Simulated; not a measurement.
# K8Er7S16, a composed functional: a self-consistent calculation at fixed positions

Program: an electronic-structure code (development build), plane waves with its own PAW datasets. The cell is a crystal's, with a point defect. It was generated, and needn't be a real material.

## Input

Lengths are in Å, energies in eV and positions fractional. Keys for the starting density, mixing and convergence are left out.

```yaml
crystal:
  lattice:
    - [12.292309, 7.215124, -0.0412]
    - [-4.034386, 7.105916, 0.014196]
    - [0.006249, 4.755841, 7.444233]
  atoms:
    - { symbol: K, position: [0.998313, 0.999242, 0.023291] }
    - { symbol: K, position: [0.995934, 0.498325, 0.985537] }
    - { symbol: K, position: [0.250323, 0.234636, 0.007475] }
    - { symbol: K, position: [0.248964, 0.747277, 0.011019] }
    - { symbol: K, position: [0.503699, 0.474688, 0.990335] }
    - { symbol: K, position: [0.503916, 0.010759, 0.010488] }
    - { symbol: K, position: [0.752835, 0.753738, 0.001491] }
    - { symbol: K, position: [0.739605, 0.26006, 0.006226] }
    - { symbol: Er, position: [0.995647, 0.007432, 0.499238] }
    - { symbol: Er, position: [0.00308, 0.526387, 0.501655] }
    - { symbol: Er, position: [0.259267, 0.232167, 0.502105] }
    - { symbol: Er, position: [0.259595, 0.76404, 0.489025] }
    - { symbol: Er, position: [0.508877, 0.998559, 0.49732] }
    - { symbol: Er, position: [0.741901, 0.754332, 0.498978] }
    - { symbol: Er, position: [0.745444, 0.26112, 0.502035] }
    - { symbol: S, position: [0.140654, 0.409923, 0.693625] }
    - { symbol: S, position: [0.131016, 0.895343, 0.692712] }
    - { symbol: S, position: [0.382831, 0.644272, 0.699474] }
    - { symbol: S, position: [0.388204, 0.14463, 0.695463] }
    - { symbol: S, position: [0.636581, 0.899874, 0.692064] }
    - { symbol: S, position: [0.630098, 0.394632, 0.702409] }
    - { symbol: S, position: [0.886728, 0.142495, 0.704382] }
    - { symbol: S, position: [0.883908, 0.639341, 0.697415] }
    - { symbol: S, position: [0.118764, 0.345733, 0.302816] }
    - { symbol: S, position: [0.125231, 0.850943, 0.299204] }
    - { symbol: S, position: [0.370395, 0.60898, 0.306569] }
    - { symbol: S, position: [0.37383, 0.092827, 0.296883] }
    - { symbol: S, position: [0.625014, 0.854295, 0.301581] }
    - { symbol: S, position: [0.611899, 0.354058, 0.296508] }
    - { symbol: S, position: [0.866736, 0.114236, 0.282906] }
    - { symbol: S, position: [0.871541, 0.611603, 0.306972] }
kpoints:
  mp_grid: { grid: [2, 3, 3], shift: [0.5, 0.5, 0.0] }
magnetization:
  spin_polarized: false
scf:
  occupations: { method: fermi_dirac }
  lower_state_search: "off"
hamiltonian:
  pseudopotentials: { kind: paw }
  xc:
    exchange: { pbe: { weight: 1.0, kappa: 0.778, mu: 0.163 } }
    correlation: lyp
total_charge: 1
basis:
  ecutwfc: 420
```

## Result

- Free energy: -110531.1188 eV per cell, -3565.5200 eV per atom (its zero depends on the PAW datasets)
- Energy extrapolated to zero smearing: -110529.0526 eV per cell
- Valence electrons: 321
- k-points at the start of the run: 9
- Spin: not polarised

Electrons near each atom are the smooth valence density's integral over a sphere (radii in Å: K 1.40, Er 1.40, S 1.32). The spheres may overlap, only waves up to 11 Å⁻¹ are summed, and the values aren't ionic charges.

| Atom | Electrons |
|---|---|
| K 1 | 7.84 |
| K 2 | 7.83 |
| K 3 | 7.83 |
| K 4 | 7.83 |
| K 5 | 7.84 |
| K 6 | 7.84 |
| K 7 | 7.82 |
| K 8 | 7.84 |
| Er 9 | 19.88 |
| Er 10 | 19.92 |
| Er 11 | 19.86 |
| Er 12 | 19.94 |
| Er 13 | 19.90 |
| Er 14 | 19.93 |
| Er 15 | 19.85 |
| S 16 | 5.24 |
| S 17 | 5.27 |
| S 18 | 5.12 |
| S 19 | 5.16 |
| S 20 | 5.32 |
| S 21 | 5.21 |
| S 22 | 5.25 |
| S 23 | 5.32 |
| S 24 | 5.23 |
| S 25 | 5.32 |
| S 26 | 5.13 |
| S 27 | 5.35 |
| S 28 | 5.24 |
| S 29 | 5.16 |
| S 30 | 5.26 |
| S 31 | 5.28 |

Long-wave Fourier components of the smooth valence density, as its integral over the cell times exp(-iG·r), in electrons:

| h k l | d, Å | Re | Im |
|---|---|---|---|
| 1 0 0 | 13.600 | 16.3 | 1.96 |
| 1 0 1 | 7.549 | -17.9 | 0.35 |
| 0 0 1 | 7.444 | -105 | -3.28 |
| 0 1 1 | 7.173 | -20.5 | -10.1 |
| 0 1 0 | 7.152 | 23.8 | 1.29 |
| 2 0 0 | 6.800 | -19.1 | -1.31 |
| 1 1 1 | 6.795 | 19.3 | -0.09 |
| 1 -1 0 | 6.707 | -20.6 | -7.78 |
| 1 1 0 | 6.011 | -18.7 | 1.10 |
| 2 0 1 | 5.991 | 18.7 | 1.73 |
| 1 -1 -1 | 5.974 | 19.0 | 0.26 |
| 1 0 -1 | 5.836 | -13.8 | -0.19 |
| 2 1 1 | 5.369 | -19.8 | -4.21 |
| 2 -1 0 | 5.291 | 15.6 | 0.67 |

This state isn't known to be the ground state.
